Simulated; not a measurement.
# ErC2, r2SCAN: a self-consistent calculation at fixed positions

Program: an electronic-structure code (development build), plane waves with its own PAW datasets. The cell is a known structure type with other elements put in, at an estimated volume. It was generated, and needn't be a real material.

## Input

Lengths are in Å, energies in eV and positions fractional. Keys for the starting density, mixing and convergence are left out.

```yaml
crystal:
  lattice:
    - [0.0, 2.5986, 2.5986]
    - [2.5986, 0.0, 2.5986]
    - [2.5986, 2.5986, 0.0]
  atoms:
    - { symbol: Er, position: [0.0, 0.0, 0.0] }
    - { symbol: C, position: [0.25, 0.25, 0.25] }
    - { symbol: C, position: [0.75, 0.75, 0.75] }
kpoints:
  mp_grid: { grid: [6, 6, 6], shift: [0.0, 0.0, 0.0] }
magnetization:
  spin_polarized: false
scf:
  occupations: { method: fermi_dirac }
hamiltonian:
  pseudopotentials: { kind: paw }
  xc: r2scan
basis:
  ecutwfc: 500
```

## Result

- Free energy: -12595.3441 eV per cell, -4198.4480 eV per atom (its zero depends on the PAW datasets)
- Energy extrapolated to zero smearing: -12595.2267 eV per cell
- Valence electrons: 30
- k-points at the start of the run: 112 (the crystal's symmetry wasn't imposed)
- Spin: not polarised

Electrons near each atom are the smooth valence density's integral over a sphere (radii in Å: Er 1.40, C 1.06). The spheres may overlap, only waves up to 11 Å⁻¹ are summed, and the values aren't ionic charges.

| Atom | Electrons |
|---|---|
| Er 1 | 20.78 |
| C 2 | 3.56 |
| C 3 | 3.56 |

Long-wave Fourier components of the smooth valence density, as its integral over the cell times exp(-iG·r), in electrons:

| h k l | d, Å | Re | Im |
|---|---|---|---|
| 0 0 1 | 3.001 | 14.5 | 0.00 |
| 0 1 0 | 3.001 | 14.5 | 0.00 |
| 1 0 0 | 3.001 | 14.5 | 0.00 |
| 1 1 1 | 3.001 | 14.5 | 0.00 |
| 0 1 1 | 2.599 | 9.25 | 0.00 |
| 1 0 1 | 2.599 | 9.25 | 0.00 |
| 1 1 0 | 2.599 | 9.25 | 0.00 |
| 0 1 -1 | 1.837 | 10.9 | 0.00 |
| 1 0 -1 | 1.837 | 10.9 | 0.00 |
| 1 1 2 | 1.837 | 10.9 | 0.00 |
| 1 2 1 | 1.837 | 10.9 | 0.00 |
| 1 -1 0 | 1.837 | 10.9 | 0.00 |
| 2 1 1 | 1.837 | 10.9 | 0.00 |
| 0 1 2 | 1.567 | 7.08 | 0.00 |

This state isn't known to be the ground state.
